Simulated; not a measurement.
# Ba2Bi, a composed functional: a self-consistent calculation at fixed positions

Program: an electronic-structure code (development build), plane waves with its own PAW datasets. The cell is a known structure type with other elements put in, at an estimated volume. It was generated, and needn't be a real material.

## Input

Lengths are in Å, energies in eV and positions fractional. Keys for the starting density, mixing and convergence are left out.

```yaml
crystal:
  lattice:
    - [0.0, 4.237683, 0.0]
    - [4.237683, 0.0, 0.0]
    - [2.118841, 2.118841, -7.663143]
  atoms:
    - { symbol: Ba, position: [0.37, 0.37, 0.26] }
    - { symbol: Ba, position: [0.63, 0.63, 0.74] }
    - { symbol: Bi, position: [0.0, 0.0, 0.0] }
kpoints:
  mp_grid: { grid: [5, 5, 3], shift: [0.5, 0.5, 0.5] }
magnetization:
  spin_polarized: false
scf:
  occupations: { method: fermi_dirac }
  lower_state_search: "off"
hamiltonian:
  pseudopotentials: { kind: paw }
  xc: { exchange: rpbe, correlation: lyp }
basis:
  ecutwfc: 420
```

## Result

- Free energy: -24306.3024 eV per cell, -8102.1008 eV per atom (its zero depends on the PAW datasets)
- Energy extrapolated to zero smearing: -24306.2514 eV per cell
- Valence electrons: 35
- k-points at the start of the run: 24
- Spin: not polarised

Electrons near each atom are the smooth valence density's integral over a sphere (radii in Å: Ba 1.40, Bi 1.40). The spheres may overlap, only waves up to 11 Å⁻¹ are summed, and the values aren't ionic charges.

| Atom | Electrons |
|---|---|
| Ba 1 | 7.38 |
| Ba 2 | 7.38 |
| Bi 3 | 13.00 |

Long-wave Fourier components of the smooth valence density, as its integral over the cell times exp(-iG·r), in electrons:

| h k l | d, Å | Re | Im |
|---|---|---|---|
| 0 0 1 | 7.663 | 12.6 | 0.00 |
| 0 1 0 | 4.084 | 3.28 | 0.00 |
| 0 1 1 | 4.084 | 3.28 | 0.00 |
| 1 0 0 | 4.084 | 3.28 | 0.00 |
| 1 0 1 | 4.084 | 3.28 | 0.00 |
| 0 0 2 | 3.832 | 0.27 | 0.00 |
| 0 1 2 | 3.262 | 14.7 | 0.00 |
| 0 1 -1 | 3.262 | 14.7 | 0.00 |
| 1 0 2 | 3.262 | 14.7 | 0.00 |
| 1 0 -1 | 3.262 | 14.7 | 0.00 |
| 1 1 1 | 2.997 | 14.8 | 0.00 |
| 1 -1 0 | 2.997 | 14.8 | 0.00 |
| 1 1 2 | 2.791 | 6.76 | 0.00 |
| 1 -1 1 | 2.791 | 6.75 | 0.00 |

This state isn't known to be the ground state.
